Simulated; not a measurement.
# H12Cs4Be4, PBEsol: a self-consistent calculation at fixed positions

Program: an electronic-structure code (development build), plane waves with its own PAW datasets. The cell is strained, with displaced atoms. It was generated, and needn't be a real material.

## Input

Lengths are in Å, energies in eV and positions fractional. Keys for the starting density, mixing and convergence are left out.

```yaml
crystal:
  lattice:
    - [10.342519, -0.052195, -0.212278]
    - [-0.030393, 5.678692, -0.037382]
    - [-2.611069, -0.034603, 7.440828]
  atoms:
    - { symbol: H, position: [0.453976, 0.25076, 0.634852] }
    - { symbol: H, position: [0.951493, 0.255043, 0.641528] }
    - { symbol: H, position: [0.047469, 0.745818, 0.363088] }
    - { symbol: H, position: [0.550389, 0.752809, 0.361124] }
    - { symbol: Cs, position: [0.089987, 0.754833, 0.769876] }
    - { symbol: Cs, position: [0.589571, 0.742484, 0.763236] }
    - { symbol: Cs, position: [0.401235, 0.248595, 0.222548] }
    - { symbol: Cs, position: [0.908043, 0.249359, 0.233096] }
    - { symbol: H, position: [0.3505, 0.445123, 0.828611] }
    - { symbol: H, position: [0.846223, 0.451332, 0.827988] }
    - { symbol: H, position: [0.148412, 0.959247, 0.171561] }
    - { symbol: H, position: [0.657411, 0.947258, 0.169842] }
    - { symbol: H, position: [0.157938, 0.541964, 0.178243] }
    - { symbol: H, position: [0.652838, 0.547832, 0.175247] }
    - { symbol: H, position: [0.347921, 0.042704, 0.827898] }
    - { symbol: H, position: [0.846397, 0.049057, 0.82397] }
    - { symbol: Be, position: [0.380565, 0.254506, 0.768062] }
    - { symbol: Be, position: [0.88256, 0.251676, 0.765986] }
    - { symbol: Be, position: [0.12048, 0.758618, 0.242482] }
    - { symbol: Be, position: [0.619293, 0.743747, 0.239848] }
kpoints:
  mp_grid: { grid: [2, 3, 3], shift: [0.0, 0.0, 0.0] }
magnetization:
  spin_polarized: false
scf:
  occupations: { method: methfessel_paxton, width: 0.132 }
  lower_state_search: "off"
hamiltonian:
  pseudopotentials: { kind: paw }
  xc: pbesol
basis:
  ecutwfc: 420
```

## Result

- Free energy: -22893.4785 eV per cell, -1144.6739 eV per atom (its zero depends on the PAW datasets)
- Energy extrapolated to zero smearing: -22893.4785 eV per cell
- Valence electrons: 56
- k-points at the start of the run: 10
- Spin: not polarised

Electrons near each atom are the smooth valence density's integral over a sphere (radii in Å: H 0.66, Cs 1.40, Be 1.31). The spheres may overlap, only waves up to 11 Å⁻¹ are summed, and the values aren't ionic charges.

| Atom | Electrons |
|---|---|
| H 1 | 0.66 |
| H 2 | 0.69 |
| H 3 | 0.68 |
| H 4 | 0.69 |
| Cs 5 | 6.68 |
| Cs 6 | 6.68 |
| Cs 7 | 6.68 |
| Cs 8 | 6.68 |
| H 9 | 0.74 |
| H 10 | 0.71 |
| H 11 | 0.71 |
| H 12 | 0.69 |
| H 13 | 0.68 |
| H 14 | 0.72 |
| H 15 | 0.70 |
| H 16 | 0.71 |
| Be 17 | 2.34 |
| Be 18 | 2.39 |
| Be 19 | 2.27 |
| Be 20 | 2.37 |

Long-wave Fourier components of the smooth valence density, as its integral over the cell times exp(-iG·r), in electrons:

| h k l | d, Å | Re | Im |
|---|---|---|---|
| 1 0 0 | 9.688 | 0.16 | -0.23 |
| 0 0 1 | 7.385 | 5.24 | 0.04 |
| 1 0 -1 | 7.218 | 0.09 | -0.19 |
| 0 1 0 | 5.678 | -0.09 | -0.11 |
| 1 0 1 | 5.078 | -0.33 | -0.56 |
| 1 -1 0 | 4.929 | 0.74 | -0.09 |
| 2 0 -1 | 4.917 | -10.0 | -0.30 |
| 1 1 0 | 4.869 | 0.17 | -0.48 |
| 2 0 0 | 4.844 | 9.90 | 0.30 |
| 0 1 -1 | 4.531 | 11.9 | -0.35 |
| 0 1 1 | 4.473 | -11.6 | -0.66 |
| 1 1 -1 | 4.468 | -0.10 | -0.19 |
| 1 -1 -1 | 4.458 | -0.10 | -0.42 |
| 1 0 -2 | 3.941 | -0.19 | -0.79 |

This state isn't known to be the ground state.
